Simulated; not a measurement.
# RhY, a composed functional: a self-consistent calculation at fixed positions

Program: an electronic-structure code (development build), plane waves with its own PAW datasets. The cell is a crystal's, with a point defect. It was generated, and needn't be a real material.

## Input

Lengths are in Å, energies in eV and positions fractional. Keys for the starting density, mixing and convergence are left out.

```yaml
crystal:
  lattice:
    - [3.415186, -0.070376, -0.031345]
    - [-0.070376, 3.403579, -0.030433]
    - [-0.031345, -0.030433, 3.41754]
  atoms:
    - { symbol: Rh, position: [0.972479, 0.973218, 0.007543] }
    - { symbol: "Y", position: [0.435636, 0.486097, 0.518936] }
kpoints:
  mp_grid: { grid: [5, 5, 5], shift: [0.0, 0.0, 0.0] }
magnetization:
  spin_polarized: false
scf:
  occupations: { method: tetrahedron }
  lower_state_search: "off"
hamiltonian:
  pseudopotentials: { kind: paw }
  xc: { exchange: pbe, correlation: pbe }
basis:
  ecutwfc: 420
```

## Result

- Free energy: -10253.2892 eV per cell, -5126.6446 eV per atom (its zero depends on the PAW datasets)
- Valence electrons: 28
- k-points at the start of the run: 63
- Spin: not polarised

Electrons near each atom are the smooth valence density's integral over a sphere (radii in Å: Rh 1.40, Y 1.40). The spheres may overlap, only waves up to 11 Å⁻¹ are summed, and the values aren't ionic charges.

| Atom | Electrons |
|---|---|
| Rh 1 | 16.26 |
| Y 2 | 9.02 |

Long-wave Fourier components of the smooth valence density, as its integral over the cell times exp(-iG·r), in electrons:

| h k l | d, Å | Re | Im |
|---|---|---|---|
| 0 0 1 | 3.417 | 5.87 | 0.16 |
| 1 0 0 | 3.413 | 6.15 | -0.35 |
| 0 1 0 | 3.401 | 5.68 | 1.46 |
| 1 -1 0 | 2.461 | 12.6 | 1.29 |
| 1 0 -1 | 2.438 | 11.9 | 3.89 |
| 0 1 -1 | 2.433 | 12.4 | 2.67 |
| 1 0 1 | 2.392 | 12.2 | 2.15 |
| 0 1 1 | 2.389 | 12.3 | 0.90 |
| 1 1 0 | 2.360 | 11.2 | 4.58 |
| 1 -1 -1 | 1.997 | 3.98 | -0.86 |
| 1 -1 1 | 1.996 | 3.77 | -0.84 |
| 1 1 -1 | 1.966 | 3.67 | 0.85 |
| 1 1 1 | 1.919 | 3.45 | 0.83 |
| 0 0 2 | 1.708 | 6.87 | -0.92 |

This state isn't known to be the ground state.
